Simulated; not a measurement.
# YbAgCs2Br6, PBE +U: a self-consistent calculation at fixed positions

Program: an electronic-structure code (development build), plane waves with its own PAW datasets. The cell is a known structure type with other elements put in, at an estimated volume. It was generated, and needn't be a real material.

## Input

Lengths are in Å, energies in eV and positions fractional. Keys for the starting density, mixing and convergence are left out.

```yaml
crystal:
  lattice:
    - [0.0, 5.68933156, 5.68933156]
    - [5.68933156, 0.0, 5.68933156]
    - [5.68933156, 5.68933156, 0.0]
  atoms:
    - { symbol: Yb, position: [0.0, 0.0, 0.0], spin: 1.0 }
    - { symbol: Ag, position: [0.5, 0.5, 0.5] }
    - { symbol: Cs, position: [0.25, 0.25, 0.25] }
    - { symbol: Cs, position: [0.75, 0.75, 0.75] }
    - { symbol: Br, position: [0.754862981, 0.245137019, 0.245137019] }
    - { symbol: Br, position: [0.245137019, 0.754862981, 0.754862981] }
    - { symbol: Br, position: [0.245137019, 0.754862981, 0.245137019] }
    - { symbol: Br, position: [0.754862981, 0.245137019, 0.754862981] }
    - { symbol: Br, position: [0.245137019, 0.245137019, 0.754862981] }
    - { symbol: Br, position: [0.754862981, 0.754862981, 0.245137019] }
kpoints:
  mp_grid: { grid: [3, 3, 3], shift: [0.0, 0.0, 0.0] }
magnetization:
  spin_polarized: true
scf:
  occupations: { method: fermi_dirac }
hamiltonian:
  pseudopotentials: { kind: paw }
  xc: pbe
  hubbard:
    sites: [{ species: Yb, l: f, u_eff: 3.98 }]
    projectors: all-electron-ortho-atomic
basis:
  ecutwfc: 420
```

## Result

- Free energy: -49440.2028 eV per cell, -4944.0203 eV per atom (its zero depends on the PAW datasets)
- Energy extrapolated to zero smearing: -49440.1101 eV per cell
- Valence electrons: 103
- k-points at the start of the run: 14 (the crystal's symmetry wasn't imposed)
- Spin: collinear
- Total spin moment of the cell: about 0.6 μB

Electrons near each atom are the smooth valence density's integral over a sphere (radii in Å: Yb 1.40, Ag 1.40, Cs 1.40, Br 1.40). The spheres may overlap, only waves up to 11 Å⁻¹ are summed, and the values aren't ionic charges. The spin moments are the program's own, from other spheres that don't overlap.

| Atom | Electrons | Spin moment, μB |
|---|---|---|
| Yb 1 | 22.04 | 0.34 |
| Ag 2 | 17.77 | 0.05 |
| Cs 3 | 6.67 | 0.00 |
| Cs 4 | 6.67 | 0.00 |
| Br 5 | 6.08 | 0.03 |
| Br 6 | 6.08 | 0.03 |
| Br 7 | 6.08 | 0.03 |
| Br 8 | 6.08 | 0.03 |
| Br 9 | 6.08 | 0.03 |
| Br 10 | 6.08 | 0.03 |

Eigenvalues of the Hubbard occupation matrices (spin up; spin down):

- Yb 1 4f: 0.99 0.99 0.99 1.00 1.00 1.00 1.00; 0.88 0.88 0.89 1.00 1.00 1.00 1.00

Long-wave Fourier components of the smooth valence density, as its integral over the cell times exp(-iG·r), in electrons:

| h k l | d, Å | Re | Im |
|---|---|---|---|
| 0 0 1 | 6.569 | 5.51 | 0.00 |
| 0 1 0 | 6.569 | 5.51 | 0.00 |
| 1 0 0 | 6.569 | 5.51 | 0.00 |
| 1 1 1 | 6.569 | 5.51 | 0.00 |
| 0 1 1 | 5.689 | 36.1 | 0.00 |
| 1 0 1 | 5.689 | 36.1 | 0.00 |
| 1 1 0 | 5.689 | 36.1 | 0.00 |
| 0 1 -1 | 4.023 | 34.4 | 0.00 |
| 1 0 -1 | 4.023 | 34.4 | 0.00 |
| 1 1 2 | 4.023 | 34.4 | 0.00 |
| 1 2 1 | 4.023 | 34.4 | 0.00 |
| 1 -1 0 | 4.023 | 34.4 | 0.00 |
| 2 1 1 | 4.023 | 34.4 | 0.00 |
| 0 1 2 | 3.431 | 3.65 | 0.00 |

A later search on this cell and these settings reached a state 19 meV per atom lower, so the state above isn't the ground state.
